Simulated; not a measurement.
# Se4SnCdCu2, a composed functional: a self-consistent calculation at fixed positions

Program: an electronic-structure code (development build), plane waves with its own PAW datasets. The cell matches entry 1531985 of the Crystallography Open Database, at 1.044 times its volume per atom.

## Input

Lengths are in Å, energies in eV and positions fractional. Keys for the starting density, mixing and convergence are left out.

```yaml
crystal:
  lattice:
    - [0.0, 5.918349, 0.0]
    - [5.918349, 0.0, 0.0]
    - [2.959175, 2.959175, -5.784688]
  atoms:
    - { symbol: Se, position: [0.39975, 0.39975, 0.7247] }
    - { symbol: Se, position: [0.60025, 0.12445, 0.2753] }
    - { symbol: Se, position: [0.87555, 0.87555, 0.7247] }
    - { symbol: Se, position: [0.12445, 0.60025, 0.2753] }
    - { symbol: Sn, position: [0.5, 0.5, 0.0] }
    - { symbol: Cd, position: [0.0, 0.0, 0.0] }
    - { symbol: Cu, position: [0.75, 0.25, 0.5] }
    - { symbol: Cu, position: [0.25, 0.75, 0.5] }
kpoints:
  mp_grid: { grid: [4, 4, 3], shift: [0.5, 0.5, 0.5] }
magnetization:
  spin_polarized: false
scf:
  occupations: { method: gaussian, width: 0.0239 }
  lower_state_search: "off"
hamiltonian:
  pseudopotentials: { kind: paw }
  xc: { exchange: r2scan, correlation: pbesol }
basis:
  ecutwfc: 500
```

## Result

- Free energy: -49536.6465 eV per cell, -6192.0808 eV per atom (its zero depends on the PAW datasets)
- Energy extrapolated to zero smearing: -49536.6465 eV per cell
- Valence electrons: 136
- k-points at the start of the run: 16
- Spin: not polarised

Electrons near each atom are the smooth valence density's integral over a sphere (radii in Å: Se 1.40, Sn 1.40, Cd 1.40, Cu 1.40). The spheres may overlap, only waves up to 11 Å⁻¹ are summed, and the values aren't ionic charges.

| Atom | Electrons |
|---|---|
| Se 1 | 15.17 |
| Se 2 | 15.17 |
| Se 3 | 15.17 |
| Se 4 | 15.17 |
| Sn 5 | 12.26 |
| Cd 6 | 18.63 |
| Cu 7 | 18.54 |
| Cu 8 | 18.54 |

Long-wave Fourier components of the smooth valence density, as its integral over the cell times exp(-iG·r), in electrons:

| h k l | d, Å | Re | Im |
|---|---|---|---|
| 0 0 1 | 5.785 | -14.8 | 0.00 |
| 0 1 0 | 5.269 | 3.23 | 0.00 |
| 1 0 0 | 5.269 | 3.23 | 0.00 |
| 0 1 1 | 5.269 | 3.23 | 0.00 |
| 1 0 1 | 5.269 | 3.23 | 0.00 |
| 1 1 1 | 4.185 | -6.54 | 0.00 |
| 1 -1 0 | 4.185 | -6.54 | 0.00 |
| 1 1 0 | 3.391 | 54.0 | 46.1 |
| 1 1 2 | 3.391 | 54.0 | -46.1 |
| 1 -1 1 | 3.391 | 54.0 | 46.1 |
| 1 -1 -1 | 3.391 | 54.0 | -46.1 |
| 0 1 -1 | 3.231 | 8.55 | 0.00 |
| 1 0 -1 | 3.231 | 8.55 | 0.00 |
| 0 1 2 | 3.231 | 8.55 | 0.00 |

This state isn't known to be the ground state.
